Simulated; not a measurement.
# Hf2Cl2Ge2, r2SCAN50: a self-consistent calculation at fixed positions

Program: an electronic-structure code (development build), plane waves with its own PAW datasets. The cell is a known structure type with other elements put in, then strained and with its atoms displaced. It was generated, and needn't be a real material.

## Input

Lengths are in Å, energies in eV and positions fractional. Keys for the starting density, mixing and convergence are left out.

```yaml
crystal:
  lattice:
    - [3.666498, -0.044443, -0.028116]
    - [-0.044443, 3.65026, -0.046246]
    - [-0.061754, -0.101573, 8.197003]
  atoms:
    - { symbol: Hf, position: [0.991233, 0.510404, 0.234815] }
    - { symbol: Hf, position: [0.501626, 0.006189, 0.743935] }
    - { symbol: Cl, position: [0.991148, 0.499968, 0.634642] }
    - { symbol: Cl, position: [0.456133, 0.03043, 0.387052] }
    - { symbol: Ge, position: [0.025612, 0.019057, 0.012769] }
    - { symbol: Ge, position: [0.492968, 0.500138, 0.005438] }
kpoints:
  mp_grid: { grid: [3, 3, 1], shift: [0, 0, 0] }
magnetization:
  spin_polarized: false
scf:
  occupations: { method: fermi_dirac }
hamiltonian:
  pseudopotentials: { kind: paw }
  xc: r2scan50
basis:
  ecutwfc: 500
```

## Result

The hybrid ran on the mesh above. Its free energy and density were then corrected to a 5×5×3 mesh, by adding the change that an r2SCAN run showed between the two meshes.

- Free energy: -42221.1816 eV per cell, -7036.8636 eV per atom (its zero depends on the PAW datasets)
- Valence electrons: 94
- k-points at the start of the run: 5
- Spin: not polarised

Electrons near each atom are the smooth valence density's integral over a sphere (radii in Å: Hf 1.40, Cl 1.28, Ge 1.40). The spheres may overlap, only waves up to 11 Å⁻¹ are summed, and the values aren't ionic charges.

| Atom | Electrons |
|---|---|
| Hf 1 | 24.12 |
| Hf 2 | 23.83 |
| Cl 3 | 6.35 |
| Cl 4 | 6.31 |
| Ge 5 | 13.49 |
| Ge 6 | 13.48 |

Long-wave Fourier components of the smooth valence density, as its integral over the cell times exp(-iG·r), in electrons:

| h k l | d, Å | Re | Im |
|---|---|---|---|
| 0 0 1 | 8.194 | 18.9 | -0.82 |
| 0 0 2 | 4.097 | -17.8 | -8.08 |
| 1 0 0 | 3.665 | 0.06 | -1.89 |
| 0 1 0 | 3.649 | -0.18 | -1.60 |
| 1 0 -1 | 3.366 | 2.88 | 30.8 |
| 0 1 -1 | 3.365 | -4.29 | -31.5 |
| 1 0 1 | 3.326 | 2.41 | -33.2 |
| 0 1 1 | 3.302 | -1.60 | 30.3 |
| 0 1 -2 | 2.760 | -0.20 | -8.86 |
| 1 0 -2 | 2.753 | -1.69 | 5.78 |
| 0 0 3 | 2.731 | 18.7 | -4.56 |
| 1 0 2 | 2.711 | 0.22 | -11.7 |
| 0 1 2 | 2.691 | 0.90 | 5.41 |
| 1 -1 0 | 2.618 | -18.8 | -3.72 |

This state isn't known to be the ground state.
